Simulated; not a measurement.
# B4Eu2K4, PBE +U: a self-consistent calculation at fixed positions

Program: an electronic-structure code (development build), plane waves with its own PAW datasets. The cell is a known structure type with other elements put in, at an estimated volume. It was generated, and needn't be a real material.

## Input

Lengths are in Å, energies in eV and positions fractional. Keys for the starting density, mixing and convergence are left out.

```yaml
crystal:
  lattice:
    - [0.0, 9.28936815, 0.0]
    - [4.64468407, 0.0, 0.0]
    - [2.32234153, 2.32234153, -5.38898282]
  atoms:
    - { symbol: B, position: [0.19, 0.38, 0.24] }
    - { symbol: B, position: [0.69, 0.38, 0.24] }
    - { symbol: B, position: [0.31, 0.62, 0.76] }
    - { symbol: B, position: [0.81, 0.62, 0.76] }
    - { symbol: Eu, position: [0.0, 0.0, 0.0], spin: 7.0 }
    - { symbol: Eu, position: [0.5, 0.0, 0.0], spin: 7.0 }
    - { symbol: K, position: [0.375, 0.25, 0.5] }
    - { symbol: K, position: [0.875, 0.25, 0.5] }
    - { symbol: K, position: [0.125, 0.75, 0.5] }
    - { symbol: K, position: [0.625, 0.75, 0.5] }
kpoints:
  mp_grid: { grid: [2, 4, 4], shift: [0.0, 0.0, 0.0] }
magnetization:
  spin_polarized: true
scf:
  occupations: { method: fermi_dirac }
  lower_state_search: full
hamiltonian:
  pseudopotentials: { kind: paw }
  xc: pbe
  hubbard:
    projectors: all-electron-ortho-atomic
    sites: [{ species: Eu, l: f, u_eff: 4.02 }]
basis:
  ecutwfc: 420
```

## Result

- Free energy: -24291.9853 eV per cell, -2429.1985 eV per atom (its zero depends on the PAW datasets)
- Energy extrapolated to zero smearing: -24291.8971 eV per cell
- Valence electrons: 82
- k-points at the start of the run: 20 (the crystal's symmetry wasn't imposed)
- Spin: collinear
- Total spin moment of the cell: about 0.0 μB

Electrons near each atom are the smooth valence density's integral over a sphere (radii in Å: B 1.15, Eu 1.40, K 1.40). The spheres may overlap, only waves up to 11 Å⁻¹ are summed, and the values aren't ionic charges. The spin moments are the program's own, from other spheres that don't overlap.

| Atom | Electrons | Spin moment, μB |
|---|---|---|
| B 1 | 2.25 | -0.38 |
| B 2 | 2.25 | -0.37 |
| B 3 | 2.24 | 0.38 |
| B 4 | 2.25 | 0.37 |
| Eu 5 | 14.78 | -7.03 |
| Eu 6 | 14.78 | 7.03 |
| K 7 | 8.06 | 0.01 |
| K 8 | 8.06 | -0.01 |
| K 9 | 8.06 | -0.01 |
| K 10 | 8.06 | 0.01 |

Long-wave Fourier components of the smooth valence density, as its integral over the cell times exp(-iG·r), in electrons:

| h k l | d, Å | Re | Im |
|---|---|---|---|
| 0 0 1 | 5.389 | -0.71 | 0.00 |
| 2 0 0 | 4.266 | 18.5 | 0.00 |
| 0 1 0 | 4.266 | 18.5 | 0.00 |
| 2 0 1 | 4.266 | 18.5 | 0.00 |
| 0 1 1 | 4.266 | 18.5 | 0.00 |
| 2 -1 0 | 3.284 | 5.37 | 0.00 |
| 2 1 1 | 3.284 | 5.37 | 0.00 |
| 2 0 -1 | 2.842 | 22.0 | 0.00 |
| 0 1 -1 | 2.842 | 22.0 | 0.00 |
| 2 0 2 | 2.842 | 22.0 | 0.00 |
| 0 1 2 | 2.842 | 22.0 | 0.00 |
| 2 1 0 | 2.804 | 37.3 | 0.00 |
| 2 -1 -1 | 2.804 | 37.3 | 0.00 |
| 2 -1 1 | 2.804 | 37.3 | 0.00 |

This state isn't known to be the ground state.
